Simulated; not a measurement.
# Be4, r2SCAN: a self-consistent calculation at fixed positions

Program: an electronic-structure code (development build), plane waves with its own PAW datasets. The cell is a known structure type with other elements put in, at an estimated volume, with no exact symmetry. It was generated, and needn't be a real material.

## Input

Lengths are in Å, energies in eV and positions fractional. Keys for the starting density, mixing and convergence are left out.

```yaml
crystal:
  lattice:
    - [3.358209, 1.94403561, -0.00338668]
    - [-1.12130691, 1.94733241, 0.02514393]
    - [1.09609706, 1.97827594, 3.55999564]
  atoms:
    - { symbol: Be, position: [0.070867, 0.37591, 0.242258] }
    - { symbol: Be, position: [0.536203, 0.925742, 0.238938] }
    - { symbol: Be, position: [0.477444, 0.094512, 0.723004] }
    - { symbol: Be, position: [0.967086, 0.622727, 0.713993] }
kpoints:
  mp_grid: { grid: [5, 8, 5], shift: [0.5, 0.5, 0.0] }
magnetization:
  spin_polarized: false
scf:
  occupations: { method: fermi_dirac }
  lower_state_search: "off"
hamiltonian:
  pseudopotentials: { kind: paw }
  xc: r2scan
basis:
  ecutwfc: 500
```

## Result

- Free energy: -373.0904 eV per cell, -93.2726 eV per atom (its zero depends on the PAW datasets)
- Energy extrapolated to zero smearing: -373.0841 eV per cell
- Valence electrons: 8
- k-points at the start of the run: 100
- Spin: not polarised

Electrons near each atom are the smooth valence density's integral over a sphere (radii in Å: Be 1.31). The spheres may overlap, only waves up to 11 Å⁻¹ are summed, and the values aren't ionic charges.

| Atom | Electrons |
|---|---|
| Be 1 | 2.50 |
| Be 2 | 2.47 |
| Be 3 | 2.45 |
| Be 4 | 2.48 |

Long-wave Fourier components of the smooth valence density, as its integral over the cell times exp(-iG·r), in electrons:

| h k l | d, Å | Re | Im |
|---|---|---|---|
| 0 0 1 | 3.548 | -0.28 | -0.04 |
| 1 0 0 | 3.407 | -0.07 | -0.13 |
| 1 0 1 | 3.402 | -0.32 | 0.02 |
| 0 1 1 | 2.156 | -0.05 | -0.03 |
| 0 1 0 | 2.128 | 0.06 | -0.01 |
| 1 0 -1 | 2.022 | 0.03 | -0.01 |
| 1 0 2 | 2.018 | 0.03 | 0.02 |
| 1 1 1 | 1.946 | -0.09 | 0.00 |
| 1 -1 0 | 1.942 | -0.13 | 0.00 |
| 2 0 1 | 1.940 | -0.12 | 0.01 |
| 0 0 2 | 1.774 | 0.17 | 0.04 |
| 1 1 2 | 1.720 | -0.21 | -0.03 |
| 1 -1 -1 | 1.718 | 0.21 | -0.04 |
| 2 0 0 | 1.704 | -0.21 | 0.03 |

This state isn't known to be the ground state.
